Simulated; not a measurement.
# Fe2C2O6, PBE +U: a self-consistent calculation at fixed positions

Program: an electronic-structure code (development build), plane waves with its own PAW datasets. The cell matches entry 9015828 of the Crystallography Open Database, at 0.982 times its volume per atom.

## Input

Lengths are in Å, energies in eV and positions fractional. Keys for the starting density, mixing and convergence are left out.

```yaml
crystal:
  lattice:
    - [2.24558809, 1.29648666, 4.45903813]
    - [-2.24558809, 1.29648666, 4.45903813]
    - [0.0, -2.59298325, 4.45903813]
  atoms:
    - { symbol: Fe, position: [0.0, 0.0, 0.0], spin: 4.0 }
    - { symbol: Fe, position: [0.5, 0.5, 0.5], spin: -4.0 }
    - { symbol: C, position: [0.25, 0.25, 0.25] }
    - { symbol: C, position: [0.75, 0.75, 0.75] }
    - { symbol: O, position: [0.528, 0.972, 0.25] }
    - { symbol: O, position: [0.25, 0.528, 0.972] }
    - { symbol: O, position: [0.972, 0.25, 0.528] }
    - { symbol: O, position: [0.472, 0.028, 0.75] }
    - { symbol: O, position: [0.75, 0.472, 0.028] }
    - { symbol: O, position: [0.028, 0.75, 0.472] }
kpoints:
  mp_grid: { grid: [5, 5, 5], shift: [0.0, 0.0, 0.0] }
magnetization:
  spin_polarized: true
scf:
  occupations: { method: fermi_dirac }
hamiltonian:
  pseudopotentials: { kind: paw }
  xc: pbe
  hubbard:
    projectors: all-electron-ortho-atomic
    sites: [{ species: Fe, l: d, u_eff: 2.86 }]
basis:
  ecutwfc: 420
```

## Result

- Free energy: -12860.4866 eV per cell, -1286.0487 eV per atom (its zero depends on the PAW datasets)
- Energy extrapolated to zero smearing: -12860.4866 eV per cell
- Valence electrons: 76
- k-points at the start of the run: 63 (the crystal's symmetry wasn't imposed)
- Spin: collinear
- Total spin moment of the cell: about 0.0 μB

Electrons near each atom are the smooth valence density's integral over a sphere (radii in Å: Fe 1.40, C 1.06, O 0.95). The spheres may overlap, only waves up to 11 Å⁻¹ are summed, and the values aren't ionic charges. The spin moments are the program's own, from other spheres that don't overlap.

| Atom | Electrons | Spin moment, μB |
|---|---|---|
| Fe 1 | 16.25 | 3.27 |
| Fe 2 | 16.25 | -3.27 |
| C 3 | 6.48 | 0.00 |
| C 4 | 6.48 | 0.00 |
| O 5 | 6.14 | 0.00 |
| O 6 | 6.14 | 0.00 |
| O 7 | 6.14 | 0.00 |
| O 8 | 6.14 | 0.00 |
| O 9 | 6.14 | 0.00 |
| O 10 | 6.14 | 0.00 |

Long-wave Fourier components of the smooth valence density, as its integral over the cell times exp(-iG·r), in electrons:

| h k l | d, Å | Re | Im |
|---|---|---|---|
| 0 1 0 | 3.735 | 0.03 | 0.00 |
| 0 0 1 | 3.735 | -0.03 | 0.00 |
| 1 0 1 | 3.362 | 13.4 | 0.00 |
| 0 1 1 | 3.362 | 13.3 | 0.00 |
| 1 1 0 | 3.362 | 13.4 | 0.00 |
| 1 1 2 | 2.536 | 29.0 | 0.00 |
| 2 1 1 | 2.536 | 29.0 | 0.00 |
| 1 2 1 | 2.536 | 29.0 | 0.00 |
| 1 -1 0 | 2.246 | 12.3 | 0.00 |
| 1 0 -1 | 2.246 | 12.3 | 0.00 |
| 0 1 -1 | 2.246 | 12.4 | 0.00 |
| 2 2 2 | 2.229 | -5.01 | 0.00 |
| 2 1 2 | 2.204 | -0.19 | 0.00 |
| 2 2 1 | 2.204 | 0.19 | 0.00 |

This state isn't known to be the ground state.
